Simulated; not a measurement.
# K2Se4Nb2, PBE +U with spin-orbit coupling: a self-consistent calculation at fixed positions

Program: an electronic-structure code (development build), plane waves with its own PAW datasets. The cell matches entry 1538427 of the Crystallography Open Database, at 0.979 times its volume per atom.

## Input

Lengths are in Å, energies in eV and positions fractional. Keys for the starting density, mixing and convergence are left out.

```yaml
crystal:
  lattice:
    - [3.455698, 0.0, 0.0]
    - [-1.727849, 2.992724, 0.0]
    - [0.0, 0.0, 16.921004]
  atoms:
    - { symbol: K, position: [0.0, 0.0, 0.0] }
    - { symbol: K, position: [0.0, 0.0, 0.5] }
    - { symbol: Se, position: [0.3333, 0.6667, 0.152] }
    - { symbol: Se, position: [0.6666, 0.3333, 0.652] }
    - { symbol: Se, position: [0.3333, 0.6667, 0.348] }
    - { symbol: Se, position: [0.6667, 0.3334, 0.848] }
    - { symbol: Nb, position: [0.0, 0.0, 0.25], spin: 1, spin_axis: [0.0, 0.0, 1.0] }
    - { symbol: Nb, position: [0.0, 0.0, 0.75], spin: 1, spin_axis: [0.0, 0.0, 1.0] }
kpoints:
  mp_grid: { grid: [6, 6, 1], shift: [0.0, 0.0, 0.0] }
magnetization:
  noncollinear: true
  spin_orbit: true
scf:
  occupations: { method: gaussian, width: 0.0219 }
hamiltonian:
  pseudopotentials: { kind: paw_fr }
  xc: pbe
  hubbard:
    sites: [{ species: Nb, l: d, u_eff: 1.77 }]
    projectors: all-electron-ortho-atomic
basis:
  ecutwfc: 420
```

## Result

- Free energy: -34062.5025 eV per cell, -4257.8128 eV per atom (its zero depends on the PAW datasets)
- Energy extrapolated to zero smearing: -34062.5025 eV per cell
- Valence electrons: 108
- k-points at the start of the run: 21
- Spin: spinor wavefunctions, with every site's spin moment under 0.01 μB

Electrons near each atom are the smooth valence density's integral over a sphere (radii in Å: K 1.40, Se 1.40, Nb 1.40). The spheres may overlap, only waves up to 11 Å⁻¹ are summed, and the values aren't ionic charges.

| Atom | Electrons |
|---|---|
| K 1 | 7.91 |
| K 2 | 7.91 |
| Se 3 | 15.25 |
| Se 4 | 15.25 |
| Se 5 | 15.25 |
| Se 6 | 15.25 |
| Nb 7 | 11.46 |
| Nb 8 | 11.46 |

Eigenvalues of the Hubbard occupation matrices (spin and orbital together):

- Nb 7 4d: 0.36 0.36 0.37 0.37 0.43 0.43 0.46 0.46 0.54 0.54
- Nb 8 4d: 0.36 0.36 0.37 0.37 0.43 0.43 0.46 0.46 0.54 0.54

Long-wave Fourier components of the smooth valence density, as its integral over the cell times exp(-iG·r), in electrons:

| h k l | d, Å | Re | Im |
|---|---|---|---|
| 0 0 2 | 8.460 | -27.7 | 0.00 |
| 0 0 4 | 4.230 | -9.85 | 0.00 |
| 0 1 0 | 2.993 | 1.80 | 0.00 |
| 1 0 0 | 2.993 | 1.80 | 0.00 |
| 1 -1 0 | 2.993 | 1.80 | -0.01 |
| 0 1 1 | 2.947 | 30.5 | 0.00 |
| 0 1 -1 | 2.947 | -30.5 | 0.01 |
| 1 0 1 | 2.947 | -30.5 | 0.00 |
| 1 0 -1 | 2.947 | 30.5 | 0.01 |
| 1 -1 1 | 2.947 | 30.5 | 0.01 |
| 1 -1 -1 | 2.947 | -30.5 | -0.01 |
| 0 1 2 | 2.821 | 3.92 | -0.01 |
| 0 1 -2 | 2.821 | 3.92 | 0.00 |
| 1 0 2 | 2.821 | 3.92 | 0.01 |

This state isn't known to be the ground state.
